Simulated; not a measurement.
# O4I2Bi2Ba2, PBE: a self-consistent calculation at fixed positions

Program: an electronic-structure code (development build), plane waves with its own PAW datasets. The cell is strained, with displaced atoms. It was generated, and needn't be a real material.

## Input

Lengths are in Å, energies in eV and positions fractional. Keys for the starting density, mixing and convergence are left out.

```yaml
crystal:
  lattice:
    - [5.857818, -0.000253, 0.000218]
    - [2.929202, -6.790777, 0.000546]
    - [-0.00021, 0.000363, -5.636953]
  atoms:
    - { symbol: O, position: [0.265611, 0.989727, 0.016423] }
    - { symbol: O, position: [0.773002, 0.985948, 0.501629] }
    - { symbol: O, position: [0.746444, 0.998032, 0.983199] }
    - { symbol: O, position: [0.265677, 0.01313, 0.485325] }
    - { symbol: I, position: [0.769931, 0.476157, 0.742104] }
    - { symbol: I, position: [0.241221, 0.484285, 0.274244] }
    - { symbol: Bi, position: [0.082094, 0.884103, 0.724409] }
    - { symbol: Bi, position: [0.966921, 0.137638, 0.254633] }
    - { symbol: Ba, position: [0.405245, 0.196966, 0.738687] }
    - { symbol: Ba, position: [0.599117, 0.781015, 0.271836] }
kpoints:
  mp_grid: { grid: [4, 3, 3], shift: [0.0, 0.0, 0.5] }
magnetization:
  spin_polarized: false
scf:
  occupations: { method: fermi_dirac }
  lower_state_search: "off"
hamiltonian:
  pseudopotentials: { kind: paw }
  xc: pbe
basis:
  ecutwfc: 420
```

## Result

- Free energy: -53993.3138 eV per cell, -5399.3314 eV per atom (its zero depends on the PAW datasets)
- Energy extrapolated to zero smearing: -53993.3138 eV per cell
- Valence electrons: 108
- k-points at the start of the run: 19
- Spin: not polarised

Electrons near each atom are the smooth valence density's integral over a sphere (radii in Å: O 0.95, I 1.40, Bi 1.40, Ba 1.40). The spheres may overlap, only waves up to 11 Å⁻¹ are summed, and the values aren't ionic charges.

| Atom | Electrons |
|---|---|
| O 1 | 5.70 |
| O 2 | 5.70 |
| O 3 | 5.60 |
| O 4 | 5.80 |
| I 5 | 15.18 |
| I 6 | 15.18 |
| Bi 7 | 12.90 |
| Bi 8 | 12.85 |
| Ba 9 | 7.57 |
| Ba 10 | 7.52 |

Long-wave Fourier components of the smooth valence density, as the integral over the cell of the density times exp(-iG·r), in electrons:

| h k l | d, Å | Re | Im |
|---|---|---|---|
| 0 1 0 | 6.791 | 14.8 | -4.25 |
| 0 0 1 | 5.637 | -6.59 | -0.37 |
| 1 1 0 | 5.379 | 7.36 | -5.19 |
| 1 0 0 | 5.379 | 12.6 | -3.23 |
| 0 1 -1 | 4.338 | 4.25 | -1.83 |
| 0 1 1 | 4.337 | -2.31 | 0.64 |
| 1 1 -1 | 3.892 | -8.46 | -4.77 |
| 1 0 -1 | 3.891 | 11.3 | 2.17 |
| 1 0 1 | 3.891 | -15.0 | 1.47 |
| 1 1 1 | 3.891 | 7.68 | 2.35 |
| 1 2 0 | 3.582 | 8.99 | -0.78 |
| 1 -1 0 | 3.582 | 7.87 | -0.52 |
| 0 2 0 | 3.395 | 33.1 | 5.37 |
| 1 2 -1 | 3.024 | 41.7 | 0.98 |

This state isn't known to be the ground state.
